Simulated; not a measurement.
# H2BaGa2, r2SCAN: a self-consistent calculation at fixed positions

Program: an electronic-structure code (development build), plane waves with its own PAW datasets. The cell is a slab in vacuum. It was generated, and needn't be a real material.

## Input

Lengths are in Å, energies in eV and positions fractional. Keys for the starting density, mixing and convergence are left out.

```yaml
crystal:
  lattice:
    - [4.445362, 0.0, 0.0]
    - [0.413009, 5.000142, 0.0]
    - [0.0, 0.0, 12.795039]
  atoms:
    - { symbol: H, position: [0.530148, 0.918907, 0.144769] }
    - { symbol: H, position: [0.077942, 0.074826, 0.242753] }
    - { symbol: Ba, position: [0.08592, 0.99317, 0.049275] }
    - { symbol: Ga, position: [0.581274, 0.539816, 0.146556] }
    - { symbol: Ga, position: [0.043213, 0.495246, 0.241205] }
kpoints:
  mp_grid: { grid: [4, 4, 1], shift: [0.5, 0.5, 0.0] }
magnetization:
  spin_polarized: false
scf:
  occupations: { method: fermi_dirac }
  lower_state_search: "off"
hamiltonian:
  pseudopotentials: { kind: paw }
  xc: r2scan
basis:
  ecutwfc: 500
```

## Result

- Free energy: -13576.0652 eV per cell, -2715.2130 eV per atom (its zero depends on the PAW datasets)
- Energy extrapolated to zero smearing: -13576.0626 eV per cell
- Valence electrons: 38
- k-points at the start of the run: 8
- Spin: not polarised

Electrons near each atom are the smooth valence density's integral over a sphere (radii in Å: H 0.66, Ba 1.40, Ga 1.40). The spheres may overlap, only waves up to 11 Å⁻¹ are summed, and the values aren't ionic charges.

| Atom | Electrons |
|---|---|
| H 1 | 0.64 |
| H 2 | 0.58 |
| Ba 3 | 7.36 |
| Ga 4 | 12.01 |
| Ga 5 | 11.82 |

Long-wave Fourier components of the smooth valence density, as its integral over the cell times exp(-iG·r), in electrons:

| h k l | d, Å | Re | Im |
|---|---|---|---|
| 0 0 1 | 12.795 | 17.8 | -27.6 |
| 0 0 2 | 6.397 | -10.0 | -18.3 |
| 0 1 0 | 5.000 | -14.1 | 2.74 |
| 0 1 1 | 4.657 | 0.83 | 18.1 |
| 0 1 -1 | 4.657 | -2.85 | -13.8 |
| 1 0 0 | 4.430 | 5.61 | -0.73 |
| 0 0 3 | 4.265 | -9.21 | 2.46 |
| 1 0 1 | 4.186 | -0.93 | -3.81 |
| 1 0 -1 | 4.186 | -1.26 | 4.67 |
| 0 1 2 | 3.940 | 18.9 | 7.21 |
| 0 1 -2 | 3.940 | 13.0 | -7.00 |
| 1 0 2 | 3.642 | -1.40 | 5.45 |
| 1 0 -2 | 3.642 | -7.60 | -5.89 |
| 1 1 0 | 3.460 | 1.21 | -7.42 |

This state isn't known to be the ground state.
